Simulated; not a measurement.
# Ag2Zn2, PBE: a self-consistent calculation at fixed positions

Program: an electronic-structure code (development build), plane waves with its own PAW datasets. The cell is disordered. It was generated, and needn't be a real material.

## Input

Lengths are in Å, energies in eV and positions fractional. Keys for the starting density, mixing and convergence are left out.

```yaml
crystal:
  lattice:
    - [4.364941, 0.15431, -0.600366]
    - [-0.453081, 3.320685, 0.184391]
    - [0.495429, 0.12103, 4.383605]
  atoms:
    - { symbol: Ag, position: [0.676783, 0.436353, 0.917594] }
    - { symbol: Ag, position: [0.031116, 0.43468, 0.425647] }
    - { symbol: Zn, position: [0.491151, 0.950566, 0.512352] }
    - { symbol: Zn, position: [0.16463, 0.982386, 0.973309] }
kpoints:
  mp_grid: { grid: [4, 5, 4], shift: [0.0, 0.5, 0.0] }
magnetization:
  spin_polarized: false
scf:
  occupations: { method: fermi_dirac, width: 0.03 }
  lower_state_search: "off"
hamiltonian:
  pseudopotentials: { kind: paw }
  xc: pbe
basis:
  ecutwfc: 420
```

## Result

- Free energy: -21818.6895 eV per cell, -5454.6724 eV per atom (its zero depends on the PAW datasets)
- Energy extrapolated to zero smearing: -21818.6875 eV per cell
- Valence electrons: 62
- k-points at the start of the run: 42
- Spin: not polarised

Electrons near each atom are the smooth valence density's integral over a sphere (radii in Å: Ag 1.40, Zn 1.40). The spheres may overlap, only waves up to 11 Å⁻¹ are summed, and the values aren't ionic charges.

| Atom | Electrons |
|---|---|
| Ag 1 | 18.24 |
| Ag 2 | 18.21 |
| Zn 3 | 11.34 |
| Zn 4 | 11.31 |

Long-wave Fourier components of the smooth valence density, as its integral over the cell times exp(-iG·r), in electrons:

| h k l | d, Å | Re | Im |
|---|---|---|---|
| 0 0 1 | 4.403 | -0.48 | 3.12 |
| 1 0 0 | 4.383 | 3.47 | 1.76 |
| 0 1 0 | 3.330 | -7.57 | -6.97 |
| 1 0 -1 | 3.132 | 2.16 | 14.1 |
| 1 0 1 | 3.081 | -9.00 | -2.98 |
| 1 -1 0 | 2.797 | -13.6 | -10.5 |
| 0 1 1 | 2.743 | 0.30 | 0.06 |
| 0 1 -1 | 2.577 | 0.62 | -2.68 |
| 1 1 0 | 2.527 | -4.89 | -18.2 |
| 1 -1 -1 | 2.433 | 9.49 | -27.0 |
| 1 -1 1 | 2.295 | 25.8 | -17.8 |
| 1 1 1 | 2.230 | 28.4 | 1.40 |
| 0 0 2 | 2.201 | 23.6 | 16.8 |
| 2 0 0 | 2.192 | 6.49 | -16.2 |

This state isn't known to be the ground state.
